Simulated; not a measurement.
# Ag2Y2, LDA: a self-consistent calculation at fixed positions

Program: an electronic-structure code (development build), plane waves with its own PAW datasets. The cell is strained, with displaced atoms. It was generated, and needn't be a real material.

## Input

Lengths are in Å, energies in eV and positions fractional. Keys for the starting density, mixing and convergence are left out.

```yaml
crystal:
  lattice:
    - [3.76744, -0.084811, -3.753027]
    - [-0.040519, 3.616014, 0.044292]
    - [3.735751, 0.003772, 3.721337]
  atoms:
    - { symbol: Ag, position: [0.99746, 0.005957, 0.018817] }
    - { symbol: Ag, position: [0.550659, 0.990471, 0.470957] }
    - { symbol: "Y", position: [0.020383, 0.485458, 0.506191] }
    - { symbol: "Y", position: [0.484828, 0.455264, 0.979712] }
kpoints:
  mp_grid: { grid: [4, 5, 4], shift: [0.5, 0.5, 0.0] }
magnetization:
  spin_polarized: false
scf:
  occupations: { method: fermi_dirac, width: 0.0654 }
  lower_state_search: "off"
hamiltonian:
  pseudopotentials: { kind: paw }
  xc: lda
basis:
  ecutwfc: 420
```

## Result

- Free energy: -22408.4078 eV per cell, -5602.1019 eV per atom (its zero depends on the PAW datasets)
- Energy extrapolated to zero smearing: -22408.3863 eV per cell
- Valence electrons: 60
- k-points at the start of the run: 40
- Spin: not polarised

Electrons near each atom are the smooth valence density's integral over a sphere (radii in Å: Ag 1.40, Y 1.40). The spheres may overlap, only waves up to 11 Å⁻¹ are summed, and the values aren't ionic charges.

| Atom | Electrons |
|---|---|
| Ag 1 | 18.08 |
| Ag 2 | 18.08 |
| Y 3 | 8.78 |
| Y 4 | 8.77 |

Long-wave Fourier components of the smooth valence density, as the integral over the cell of the density times exp(-iG·r), in electrons:

| h k l | d, Å | Re | Im |
|---|---|---|---|
| 1 0 0 | 5.316 | 0.80 | 3.60 |
| 0 0 1 | 5.273 | 0.10 | -3.59 |
| 1 0 1 | 3.751 | 16.1 | -3.83 |
| 1 0 -1 | 3.736 | 14.1 | -4.25 |
| 0 1 0 | 3.615 | 16.2 | -2.02 |
| 1 -1 0 | 3.035 | 0.91 | 5.52 |
| 0 1 1 | 2.983 | 0.62 | -6.72 |
| 0 1 -1 | 2.979 | 0.08 | 2.39 |
| 1 1 0 | 2.945 | 0.06 | 4.93 |
| 2 0 0 | 2.658 | 29.3 | -6.71 |
| 0 0 2 | 2.636 | 30.3 | 2.16 |
| 1 -1 1 | 2.632 | 31.0 | -4.31 |
| 1 -1 -1 | 2.630 | 29.2 | -6.23 |
| 1 1 1 | 2.575 | 30.0 | -0.65 |

This state isn't known to be the ground state.
